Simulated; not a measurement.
# Sb4Ag2Ce2As, r2SCAN: a self-consistent calculation at fixed positions

Program: an electronic-structure code (development build), plane waves with its own PAW datasets. The cell is a crystal's, with a point defect. It was generated, and needn't be a real material.

## Input

Lengths are in Å, energies in eV and positions fractional. Keys for the starting density, mixing and convergence are left out.

```yaml
crystal:
  lattice:
    - [4.466596, -0.009654, 0.002952]
    - [-0.009654, 4.465158, -0.018864]
    - [0.007252, -0.046345, 11.06049]
  atoms:
    - { symbol: Sb, position: [0.75216, 0.222516, 0.993962] }
    - { symbol: Sb, position: [0.250841, 0.760682, 0.998677] }
    - { symbol: Ag, position: [0.740354, 0.245442, 0.496398] }
    - { symbol: Ag, position: [0.257286, 0.747339, 0.498859] }
    - { symbol: Sb, position: [0.260589, 0.272174, 0.675181] }
    - { symbol: Sb, position: [0.746576, 0.770969, 0.313794] }
    - { symbol: Ce, position: [0.25919, 0.259908, 0.240745] }
    - { symbol: Ce, position: [0.760407, 0.741797, 0.763062] }
    - { symbol: As, position: [0.346873, 0.336724, 0.893893] }
kpoints:
  mp_grid: { grid: [4, 4, 2], shift: [0.0, 0.5, 0.0] }
magnetization:
  spin_polarized: false
scf:
  occupations: { method: fermi_dirac }
  lower_state_search: standard
hamiltonian:
  pseudopotentials: { kind: paw }
  xc: r2scan
basis:
  ecutwfc: 500
```

## Result

- Free energy: -59248.0824 eV per cell, -6583.1203 eV per atom (its zero depends on the PAW datasets)
- Energy extrapolated to zero smearing: -59247.8384 eV per cell
- Valence electrons: 137
- k-points at the start of the run: 16
- Spin: not polarised

Electrons near each atom are the smooth valence density's integral over a sphere (radii in Å: Sb 1.40, Ag 1.40, Ce 1.40, As 1.40). The spheres may overlap, only waves up to 11 Å⁻¹ are summed, and the values aren't ionic charges.

| Atom | Electrons |
|---|---|
| Sb 1 | 13.48 |
| Sb 2 | 13.40 |
| Ag 3 | 18.01 |
| Ag 4 | 18.01 |
| Sb 5 | 13.31 |
| Sb 6 | 13.18 |
| Ce 7 | 9.25 |
| Ce 8 | 9.33 |
| As 9 | 14.99 |

Long-wave Fourier components of the smooth valence density, as its integral over the cell times exp(-iG·r), in electrons:

| h k l | d, Å | Re | Im |
|---|---|---|---|
| 0 0 1 | 11.060 | -7.30 | 8.60 |
| 0 0 2 | 5.530 | 28.0 | 14.2 |
| 1 0 0 | 4.467 | -9.55 | -9.96 |
| 0 1 0 | 4.465 | -4.38 | -10.3 |
| 0 1 -1 | 4.152 | -14.9 | -0.57 |
| 1 0 1 | 4.143 | 9.10 | -10.6 |
| 1 0 -1 | 4.140 | -15.5 | -3.01 |
| 0 1 1 | 4.128 | 10.3 | -13.4 |
| 0 0 3 | 3.687 | 4.53 | 12.7 |
| 0 1 -2 | 3.488 | 8.33 | 0.23 |
| 1 0 2 | 3.477 | -11.4 | -8.88 |
| 1 0 -2 | 3.473 | 6.74 | 2.44 |
| 0 1 2 | 3.460 | -4.73 | -6.40 |
| 1 -1 0 | 3.165 | -5.95 | 2.43 |

This state isn't known to be the ground state.
